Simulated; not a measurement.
# Nd6C4, PBE: a self-consistent calculation at fixed positions

Program: an electronic-structure code (development build), plane waves with its own PAW datasets. The cell is a known structure type with other elements put in, at an estimated volume. It was generated, and needn't be a real material.

## Input

Lengths are in Å, energies in eV and positions fractional. Keys for the starting density, mixing and convergence are left out.

```yaml
crystal:
  lattice:
    - [7.38922404, 0.0, 0.0]
    - [0.0, 7.38922404, 0.0]
    - [0.0, 0.0, 3.89767401]
  atoms:
    - { symbol: Nd, position: [0.0, 0.0, 0.0], spin: 3.0 }
    - { symbol: Nd, position: [0.5, 0.5, 0.0], spin: 3.0 }
    - { symbol: Nd, position: [0.18, 0.68, 0.5], spin: 3.0 }
    - { symbol: Nd, position: [0.32, 0.18, 0.5], spin: 3.0 }
    - { symbol: Nd, position: [0.82, 0.32, 0.5], spin: 3.0 }
    - { symbol: Nd, position: [0.68, 0.82, 0.5], spin: 3.0 }
    - { symbol: C, position: [0.39, 0.89, 0.0] }
    - { symbol: C, position: [0.11, 0.39, 0.0] }
    - { symbol: C, position: [0.61, 0.11, 0.0] }
    - { symbol: C, position: [0.89, 0.61, 0.0] }
kpoints:
  mp_grid: { grid: [3, 3, 5], shift: [0.5, 0.5, 0.5] }
magnetization:
  spin_polarized: true
scf:
  occupations: { method: fermi_dirac }
hamiltonian:
  pseudopotentials: { kind: paw }
  xc: pbe
basis:
  ecutwfc: 420
```

## Result

- Free energy: -44984.9235 eV per cell, -4498.4924 eV per atom (its zero depends on the PAW datasets)
- Energy extrapolated to zero smearing: -44984.5394 eV per cell
- Valence electrons: 100
- k-points at the start of the run: 23 (the crystal's symmetry wasn't imposed)
- Spin: collinear
- Total spin moment of the cell: about 22.3 μB

Electrons near each atom are the smooth valence density's integral over a sphere (radii in Å: Nd 1.40, C 1.06). The spheres may overlap, only waves up to 11 Å⁻¹ are summed, and the values aren't ionic charges. The spin moments are the program's own, from other spheres that don't overlap.

| Atom | Electrons | Spin moment, μB |
|---|---|---|
| Nd 1 | 11.70 | 3.55 |
| Nd 2 | 11.70 | 3.55 |
| Nd 3 | 11.57 | 3.34 |
| Nd 4 | 11.57 | 3.34 |
| Nd 5 | 11.57 | 3.34 |
| Nd 6 | 11.57 | 3.34 |
| C 7 | 3.31 | -0.15 |
| C 8 | 3.31 | -0.15 |
| C 9 | 3.31 | -0.15 |
| C 10 | 3.31 | -0.15 |

Long-wave Fourier components of the smooth valence density, as its integral over the cell times exp(-iG·r), in electrons:

| h k l | d, Å | Re | Im |
|---|---|---|---|
| 1 1 0 | 5.225 | 5.28 | 0.00 |
| 1 -1 0 | 5.225 | 5.28 | 0.00 |
| 0 0 1 | 3.898 | -5.42 | 0.00 |
| 0 2 0 | 3.695 | -2.36 | 0.00 |
| 2 0 0 | 3.695 | -2.34 | 0.00 |
| 1 2 0 | 3.305 | -13.8 | 0.00 |
| 1 -2 0 | 3.305 | 13.8 | 0.00 |
| 2 1 0 | 3.305 | 13.8 | 0.00 |
| 2 -1 0 | 3.305 | -13.8 | 0.00 |
| 1 1 1 | 3.124 | 13.0 | 0.00 |
| 1 1 -1 | 3.124 | 13.0 | 0.00 |
| 1 -1 1 | 3.124 | 13.0 | 0.00 |
| 1 -1 -1 | 3.124 | 13.0 | 0.00 |
| 0 2 1 | 2.681 | 27.1 | 0.00 |

This state isn't known to be the ground state. An open f shell has many self-consistent states, and a run often ends in a higher one.
